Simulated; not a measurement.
# La2V2Ge2O2, PBE +U: a self-consistent calculation at fixed positions

Program: an electronic-structure code (development build), plane waves with its own PAW datasets. The cell is a known structure type with other elements put in, at an estimated volume. It was generated, and needn't be a real material.

## Input

Lengths are in Å, energies in eV and positions fractional. Keys for the starting density, mixing and convergence are left out.

```yaml
crystal:
  lattice:
    - [4.05115895, 0.0, 0.0]
    - [0.0, 4.05115895, 0.0]
    - [0.0, 0.0, 9.00844555]
  atoms:
    - { symbol: La, position: [0.25, 0.25, 0.1365] }
    - { symbol: La, position: [0.75, 0.75, 0.8635] }
    - { symbol: V, position: [0.75, 0.25, 0.5], spin: 2, spin_axis: [0.44721, 0.0, 0.89443] }
    - { symbol: V, position: [0.25, 0.75, 0.5], spin: 2, spin_axis: [0.44721, 0.0, -0.89443] }
    - { symbol: Ge, position: [0.25, 0.25, 0.6625] }
    - { symbol: Ge, position: [0.75, 0.75, 0.3375] }
    - { symbol: O, position: [0.75, 0.25, 0.0] }
    - { symbol: O, position: [0.25, 0.75, 0.0] }
kpoints:
  mp_grid: { grid: [5, 5, 2], shift: [0.5, 0.5, 0.5] }
magnetization:
  noncollinear: true
  spin_orbit: false
scf:
  occupations: { method: fermi_dirac, width: 0.0246 }
hamiltonian:
  pseudopotentials: { kind: paw }
  xc: pbe
  hubbard:
    projectors: all-electron-ortho-atomic
    sites: [{ species: V, l: d, u_eff: 4.17 }]
basis:
  ecutwfc: 420
```

## Result

- Free energy: -28050.1646 eV per cell, -3506.2706 eV per atom (its zero depends on the PAW datasets)
- Energy extrapolated to zero smearing: -28050.1578 eV per cell
- Valence electrons: 88
- k-points at the start of the run: 13
- Spin: spinor wavefunctions
- Total spin moment of the cell: about (0.0, 0.0, 0.0) μB

Electrons near each atom are the smooth valence density's integral over a sphere (radii in Å: La 1.40, V 1.40, Ge 1.40, O 0.95). The spheres may overlap, only waves up to 11 Å⁻¹ are summed, and the values aren't ionic charges. The spin moments are the program's own, under a smooth weight round each atom that overlaps its neighbours', so an atom can show some of a neighbour's spin and they needn't add up to the total.

| Atom | Electrons | Spin moment (x, y, z), μB |
|---|---|---|
| La 1 | 8.29 | 0.00, 0.00, 0.00 |
| La 2 | 8.29 | 0.00, 0.00, 0.00 |
| V 3 | 12.26 | 0.00, 0.00, 2.40 |
| V 4 | 12.26 | 0.00, 0.00, -2.40 |
| Ge 5 | 13.24 | 0.00, 0.00, 0.00 |
| Ge 6 | 13.24 | 0.00, 0.00, 0.00 |
| O 7 | 5.71 | 0.00, 0.00, 0.00 |
| O 8 | 5.71 | 0.00, 0.00, 0.00 |

Eigenvalues of the Hubbard occupation matrices (spin and orbital together):

- V 3 3d: 0.06 0.08 0.08 0.08 0.10 0.54 0.58 0.58 0.85 0.92
- V 4 3d: 0.06 0.08 0.08 0.08 0.10 0.54 0.58 0.58 0.85 0.92

Long-wave Fourier components of the smooth valence density, as its integral over the cell times exp(-iG·r), in electrons:

| h k l | d, Å | Re | Im |
|---|---|---|---|
| 0 0 1 | 9.008 | -14.1 | 0.00 |
| 0 0 2 | 4.504 | 19.2 | 0.00 |
| 0 1 1 | 3.695 | 10.2 | 0.00 |
| 0 1 -1 | 3.695 | -10.2 | 0.00 |
| 1 0 1 | 3.695 | 10.2 | 0.00 |
| 1 0 -1 | 3.695 | -10.2 | 0.00 |
| 0 1 2 | 3.012 | -25.4 | 0.00 |
| 0 1 -2 | 3.012 | 25.4 | 0.00 |
| 1 0 2 | 3.012 | -25.4 | 0.00 |
| 1 0 -2 | 3.012 | 25.4 | 0.00 |
| 0 0 3 | 3.003 | 4.93 | 0.00 |
| 1 1 0 | 2.865 | -1.38 | 0.00 |
| 1 -1 0 | 2.865 | 1.38 | 0.00 |
| 1 1 1 | 2.730 | -1.92 | 0.00 |

A later search on this cell and these settings reached a lower state, so the state above isn't the ground state.
